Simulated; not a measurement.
# K2As2Sn2, RPBE: a self-consistent calculation at fixed positions

Program: an electronic-structure code (development build), plane waves with its own PAW datasets. The cell is a known structure type with other elements put in, at an estimated volume, with no exact symmetry. It was generated, and needn't be a real material.

## Input

Lengths are in Å, energies in eV and positions fractional. Keys for the starting density, mixing and convergence are left out.

```yaml
crystal:
  lattice:
    - [4.14206989, -0.08041419, -0.05543831]
    - [-2.1406765, 3.67687543, 0.05505345]
    - [-0.17354895, 0.09880821, 13.5533629]
  atoms:
    - { symbol: K, position: [0.386208, 0.593792, 0.99292] }
    - { symbol: K, position: [0.643418, 0.326215, 0.494782] }
    - { symbol: As, position: [0.319081, 0.653634, 0.689324] }
    - { symbol: As, position: [0.672882, 0.284519, 0.17093] }
    - { symbol: Sn, position: [0.997314, 0.991128, 0.294912] }
    - { symbol: Sn, position: [0.9623, 0.934013, 0.791284] }
kpoints:
  mp_grid: { grid: [5, 5, 2], shift: [0.5, 0.5, 0.5] }
magnetization:
  spin_polarized: false
scf:
  occupations: { method: fermi_dirac, width: 0.0319 }
  lower_state_search: "off"
hamiltonian:
  pseudopotentials: { kind: paw }
  xc: rpbe
basis:
  ecutwfc: 420
```

## Result

- Free energy: -24875.4748 eV per cell, -4145.9125 eV per atom (its zero depends on the PAW datasets)
- Energy extrapolated to zero smearing: -24875.4748 eV per cell
- Valence electrons: 76
- k-points at the start of the run: 25
- Spin: not polarised

Electrons near each atom are the smooth valence density's integral over a sphere (radii in Å: K 1.40, As 1.40, Sn 1.40). The spheres may overlap, only waves up to 11 Å⁻¹ are summed, and the values aren't ionic charges.

| Atom | Electrons |
|---|---|
| K 1 | 7.84 |
| K 2 | 7.83 |
| As 3 | 13.99 |
| As 4 | 13.87 |
| Sn 5 | 12.10 |
| Sn 6 | 12.20 |

Long-wave Fourier components of the smooth valence density, as the integral over the cell of the density times exp(-iG·r), in electrons:

| h k l | d, Å | Re | Im |
|---|---|---|---|
| 0 0 1 | 13.549 | 1.25 | 0.90 |
| 0 0 2 | 6.774 | -23.3 | -7.19 |
| 0 0 3 | 4.516 | -0.62 | -4.38 |
| 1 -1 0 | 3.657 | 3.59 | 0.71 |
| 0 1 0 | 3.634 | 1.68 | 0.70 |
| 1 -1 -1 | 3.558 | 16.2 | 1.15 |
| 1 0 0 | 3.539 | 0.55 | 2.75 |
| 0 1 1 | 3.523 | -22.7 | -4.03 |
| 1 -1 1 | 3.505 | -12.7 | 5.75 |
| 0 1 -1 | 3.498 | 20.0 | 5.07 |
| 1 0 -1 | 3.437 | -17.9 | 0.75 |
| 1 0 1 | 3.411 | 14.4 | 0.68 |
| 0 0 4 | 3.387 | 15.1 | 6.66 |
| 1 -1 -2 | 3.259 | -8.65 | -20.5 |

This state isn't known to be the ground state.
